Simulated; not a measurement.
# B2Nd, r2SCAN: a self-consistent calculation at fixed positions

Program: an electronic-structure code (development build), plane waves with its own PAW datasets. The cell is a known structure type with other elements put in, then strained and with its atoms displaced. It was generated, and needn't be a real material.

## Input

Lengths are in Å, energies in eV and positions fractional. Keys for the starting density, mixing and convergence are left out.

```yaml
crystal:
  lattice:
    - [-0.059722, 2.80896, 2.754541]
    - [2.756264, -0.027564, 2.722383]
    - [2.759793, 2.78033, -0.031093]
  atoms:
    - { symbol: B, position: [0.246664, 0.244561, 0.240046] }
    - { symbol: B, position: [0.757756, 0.740689, 0.756732] }
    - { symbol: Nd, position: [0.002877, 0.995386, 4.2e-05] }
kpoints:
  mp_grid: { grid: [6, 6, 6], shift: [0.5, 0.0, 0.0] }
magnetization:
  spin_polarized: false
scf:
  occupations: { method: gaussian, width: 0.0133 }
  lower_state_search: standard
hamiltonian:
  pseudopotentials: { kind: paw }
  xc: r2scan
basis:
  ecutwfc: 500
```

## Result

- Free energy: -7652.3096 eV per cell, -2550.7699 eV per atom (its zero depends on the PAW datasets)
- Energy extrapolated to zero smearing: -7652.3094 eV per cell
- Valence electrons: 20
- k-points at the start of the run: 108
- Spin: not polarised

Electrons near each atom are the smooth valence density's integral over a sphere (radii in Å: B 1.15, Nd 1.40). The spheres may overlap, only waves up to 11 Å⁻¹ are summed, and the values aren't ionic charges.

| Atom | Electrons |
|---|---|
| B 1 | 2.63 |
| B 2 | 2.63 |
| Nd 3 | 12.05 |

Long-wave Fourier components of the smooth valence density, as its integral over the cell times exp(-iG·r), in electrons:

| h k l | d, Å | Re | Im |
|---|---|---|---|
| 1 0 0 | 3.260 | 7.31 | -0.13 |
| 0 0 1 | 3.216 | 7.23 | 0.00 |
| 0 1 0 | 3.210 | 7.00 | 0.20 |
| 1 1 1 | 3.168 | 6.69 | 0.06 |
| 1 0 1 | 2.808 | 3.54 | -0.10 |
| 0 1 1 | 2.787 | 3.51 | 0.03 |
| 1 1 0 | 2.753 | 3.46 | -0.01 |
| 1 -1 0 | 1.998 | 3.87 | -0.19 |
| 1 0 -1 | 1.982 | 3.78 | -0.07 |
| 2 1 1 | 1.966 | 3.67 | 0.00 |
| 0 1 -1 | 1.966 | 3.68 | 0.11 |
| 1 1 2 | 1.958 | 3.62 | 0.07 |
| 1 2 1 | 1.937 | 3.48 | 0.18 |
| 2 0 1 | 1.702 | 1.65 | -0.06 |

This state isn't known to be the ground state.
